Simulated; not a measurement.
# PtK2Br6, PBE: a self-consistent calculation at fixed positions

Program: an electronic-structure code (development build), plane waves with its own PAW datasets. The cell matches entry 5910135 of the Crystallography Open Database, at 1.032 times its volume per atom.

## Input

Lengths are in Å, energies in eV and positions fractional. Keys for the starting density, mixing and convergence are left out.

```yaml
crystal:
  lattice:
    - [0.0, 5.229144, 5.229144]
    - [5.229144, 0.0, 5.229144]
    - [5.229144, 5.229144, 0.0]
  atoms:
    - { symbol: Pt, position: [0.0, 0.0, 0.0] }
    - { symbol: K, position: [0.25, 0.25, 0.25] }
    - { symbol: K, position: [0.75, 0.75, 0.75] }
    - { symbol: Br, position: [0.76, 0.24, 0.24] }
    - { symbol: Br, position: [0.24, 0.76, 0.24] }
    - { symbol: Br, position: [0.24, 0.76, 0.76] }
    - { symbol: Br, position: [0.76, 0.24, 0.76] }
    - { symbol: Br, position: [0.24, 0.24, 0.76] }
    - { symbol: Br, position: [0.76, 0.76, 0.24] }
kpoints:
  mp_grid: { grid: [3, 3, 3], shift: [0.0, 0.0, 0.0] }
magnetization:
  spin_polarized: false
scf:
  occupations: { method: fermi_dirac }
  lower_state_search: "off"
hamiltonian:
  pseudopotentials: { kind: paw }
  xc: pbe
basis:
  ecutwfc: 420
```

## Result

- Free energy: -32306.6706 eV per cell, -3589.6301 eV per atom (its zero depends on the PAW datasets)
- Energy extrapolated to zero smearing: -32306.6698 eV per cell
- Valence electrons: 78
- k-points at the start of the run: 4
- Spin: not polarised

Electrons near each atom are the smooth valence density's integral over a sphere (radii in Å: Pt 1.40, K 1.40, Br 1.40). The spheres may overlap, only waves up to 11 Å⁻¹ are summed, and the values aren't ionic charges.

| Atom | Electrons |
|---|---|
| Pt 1 | 16.95 |
| K 2 | 7.78 |
| K 3 | 7.78 |
| Br 4 | 6.07 |
| Br 5 | 6.07 |
| Br 6 | 6.07 |
| Br 7 | 6.07 |
| Br 8 | 6.07 |
| Br 9 | 6.07 |

Long-wave Fourier components of the smooth valence density, as its integral over the cell times exp(-iG·r), in electrons:

| h k l | d, Å | Re | Im |
|---|---|---|---|
| 0 0 1 | 6.038 | 17.8 | 0.00 |
| 0 1 0 | 6.038 | 17.8 | 0.00 |
| 1 0 0 | 6.038 | 17.8 | 0.00 |
| 1 1 1 | 6.038 | 17.8 | 0.00 |
| 0 1 1 | 5.229 | 11.3 | 0.00 |
| 1 0 1 | 5.229 | 11.3 | 0.00 |
| 1 1 0 | 5.229 | 11.3 | 0.00 |
| 0 1 -1 | 3.698 | 16.5 | 0.00 |
| 1 0 -1 | 3.698 | 16.5 | 0.00 |
| 1 1 2 | 3.698 | 16.5 | 0.00 |
| 1 2 1 | 3.698 | 16.5 | 0.00 |
| 1 -1 0 | 3.698 | 16.5 | 0.00 |
| 2 1 1 | 3.698 | 16.5 | 0.00 |
| 0 1 2 | 3.153 | 10.8 | 0.00 |

This state isn't known to be the ground state.
